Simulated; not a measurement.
# W4Rb4Hg6, PBE: a self-consistent calculation at fixed positions

Program: an electronic-structure code (development build), plane waves with its own PAW datasets. The cell is disordered. It was generated, and needn't be a real material.

## Input

Lengths are in Å, energies in eV and positions fractional. Keys for the starting density, mixing and convergence are left out.

```yaml
crystal:
  lattice:
    - [8.694142, 1.037069, -0.911277]
    - [0.418256, 6.793096, -0.047948]
    - [-0.199474, 1.174965, 6.987657]
  atoms:
    - { symbol: W, position: [0.018651, 0.267919, 0.329514] }
    - { symbol: W, position: [0.267157, 0.482398, 0.451722] }
    - { symbol: W, position: [0.049235, 0.31022, 0.773499] }
    - { symbol: W, position: [0.221801, 0.879236, 0.589238] }
    - { symbol: Rb, position: [0.857964, 0.663056, 0.987923] }
    - { symbol: Rb, position: [0.616956, 0.443428, 0.315259] }
    - { symbol: Rb, position: [0.826947, 0.924342, 0.504874] }
    - { symbol: Rb, position: [0.704959, 0.219283, 0.880265] }
    - { symbol: Hg, position: [0.526999, 0.882291, 0.052031] }
    - { symbol: Hg, position: [0.078134, 0.849571, 0.242199] }
    - { symbol: Hg, position: [0.364716, 0.155688, 0.762701] }
    - { symbol: Hg, position: [0.235386, 0.859864, 0.970236] }
    - { symbol: Hg, position: [0.287296, 0.153667, 0.157164] }
    - { symbol: Hg, position: [0.485772, 0.874217, 0.413414] }
kpoints:
  mp_grid: { grid: [2, 3, 3], shift: [0.0, 0.0, 0.0] }
magnetization:
  spin_polarized: false
scf:
  occupations: { method: fermi_dirac }
  lower_state_search: "off"
hamiltonian:
  pseudopotentials: { kind: paw }
  xc: pbe
basis:
  ecutwfc: 420
```

## Result

- Free energy: -137468.1053 eV per cell, -9819.1504 eV per atom (its zero depends on the PAW datasets)
- Energy extrapolated to zero smearing: -137467.8699 eV per cell
- Valence electrons: 212
- k-points at the start of the run: 10
- Spin: not polarised

Electrons near each atom are the smooth valence density's integral over a sphere (radii in Å: W 1.40, Rb 1.40, Hg 1.40). The spheres may overlap, only waves up to 11 Å⁻¹ are summed, and the values aren't ionic charges.

| Atom | Electrons |
|---|---|
| W 1 | 12.03 |
| W 2 | 11.99 |
| W 3 | 11.92 |
| W 4 | 12.15 |
| Rb 5 | 7.55 |
| Rb 6 | 7.52 |
| Rb 7 | 7.54 |
| Rb 8 | 7.52 |
| Hg 9 | 18.87 |
| Hg 10 | 18.86 |
| Hg 11 | 18.83 |
| Hg 12 | 18.93 |
| Hg 13 | 18.78 |
| Hg 14 | 18.77 |

Long-wave Fourier components of the smooth valence density, as its integral over the cell times exp(-iG·r), in electrons:

| h k l | d, Å | Re | Im |
|---|---|---|---|
| 1 0 0 | 8.573 | -9.13 | -63.0 |
| 0 0 1 | 6.930 | 8.03 | -23.7 |
| 0 1 0 | 6.586 | 56.2 | 7.28 |
| 1 1 0 | 5.815 | -24.2 | -36.1 |
| 1 0 -1 | 5.809 | -3.14 | 1.92 |
| 0 1 1 | 5.273 | 38.1 | -3.13 |
| 1 0 1 | 5.049 | -6.52 | -3.66 |
| 1 -1 0 | 4.781 | -17.2 | -17.8 |
| 1 1 1 | 4.599 | -17.3 | -20.1 |
| 0 1 -1 | 4.394 | -4.48 | 8.09 |
| 1 -1 -1 | 4.391 | -12.7 | -18.8 |
| 1 1 -1 | 4.323 | -4.63 | -4.75 |
| 2 0 0 | 4.286 | -2.38 | -3.57 |
| 2 1 0 | 3.974 | 18.9 | 13.6 |

This state isn't known to be the ground state.
